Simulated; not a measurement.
# Hg2Ir2In8, r2SCAN +U: a self-consistent calculation at fixed positions

Program: an electronic-structure code (development build), plane waves with its own PAW datasets. The cell is a known structure type with other elements put in, at an estimated volume. It was generated, and needn't be a real material.

## Input

Lengths are in Å, energies in eV and positions fractional. Keys for the starting density, mixing and convergence are left out.

```yaml
crystal:
  lattice:
    - [4.55893123, 0.0, 0.0]
    - [2.27946612, -8.52394922, 0.0]
    - [0.0, 0.0, -7.30084588]
  atoms:
    - { symbol: Hg, position: [0.3748, 0.2504, 0.75] }
    - { symbol: Hg, position: [0.6252, 0.7496, 0.25] }
    - { symbol: Ir, position: [0.71906, 0.56188, 0.75] }
    - { symbol: Ir, position: [0.28094, 0.43812, 0.25] }
    - { symbol: In, position: [0.18587, 0.62826, 0.9552] }
    - { symbol: In, position: [0.81413, 0.37174, 0.4552] }
    - { symbol: In, position: [0.81413, 0.37174, 0.0448] }
    - { symbol: In, position: [0.18587, 0.62826, 0.5448] }
    - { symbol: In, position: [0.56541, 0.86918, 0.75] }
    - { symbol: In, position: [0.43459, 0.13082, 0.25] }
    - { symbol: In, position: [0.0, 0.0, 0.0] }
    - { symbol: In, position: [0.0, 0.0, 0.5] }
kpoints:
  mp_grid: { grid: [4, 2, 3], shift: [0.5, 0.5, 0.5] }
magnetization:
  spin_polarized: false
scf:
  occupations: { method: fermi_dirac, width: 0.064 }
  lower_state_search: "off"
hamiltonian:
  pseudopotentials: { kind: paw }
  xc: r2scan
  hubbard:
    projectors: all-electron-ortho-atomic
    sites: [{ species: Ir, l: d, u_eff: 0.51 }]
basis:
  ecutwfc: 500
```

## Result

- Free energy: -96446.9591 eV per cell, -8037.2466 eV per atom (its zero depends on the PAW datasets)
- Energy extrapolated to zero smearing: -96446.9138 eV per cell
- Valence electrons: 178
- k-points at the start of the run: 8
- Spin: not polarised

Electrons near each atom are the smooth valence density's integral over a sphere (radii in Å: Hg 1.40, Ir 1.40, In 1.40). The spheres may overlap, only waves up to 11 Å⁻¹ are summed, and the values aren't ionic charges.

| Atom | Electrons |
|---|---|
| Hg 1 | 18.54 |
| Hg 2 | 18.54 |
| Ir 3 | 16.09 |
| Ir 4 | 16.09 |
| In 5 | 11.50 |
| In 6 | 11.50 |
| In 7 | 11.50 |
| In 8 | 11.50 |
| In 9 | 11.46 |
| In 10 | 11.46 |
| In 11 | 11.39 |
| In 12 | 11.39 |

Eigenvalues of the Hubbard occupation matrices (for one spin):

- Ir 3 5d: 0.81 0.81 0.82 0.86 0.87
- Ir 4 5d: 0.81 0.81 0.82 0.86 0.87

Long-wave Fourier components of the smooth valence density, as its integral over the cell times exp(-iG·r), in electrons:

| h k l | d, Å | Re | Im |
|---|---|---|---|
| 0 1 0 | 8.524 | -22.4 | 0.00 |
| 0 1 1 | 5.545 | -1.00 | 0.00 |
| 0 1 -1 | 5.545 | 1.00 | 0.00 |
| 1 0 0 | 4.404 | -10.6 | 0.00 |
| 1 1 0 | 4.404 | -10.6 | 0.00 |
| 0 2 0 | 4.262 | 3.49 | 0.00 |
| 1 0 1 | 3.771 | -0.94 | 0.00 |
| 1 0 -1 | 3.771 | 0.94 | 0.00 |
| 1 1 1 | 3.771 | 0.95 | 0.00 |
| 1 1 -1 | 3.771 | -0.95 | 0.00 |
| 0 2 1 | 3.681 | 8.76 | 0.00 |
| 0 2 -1 | 3.681 | -8.76 | 0.00 |
| 0 0 2 | 3.650 | -22.9 | 0.00 |
| 1 2 0 | 3.556 | 12.2 | 0.00 |

This state isn't known to be the ground state.
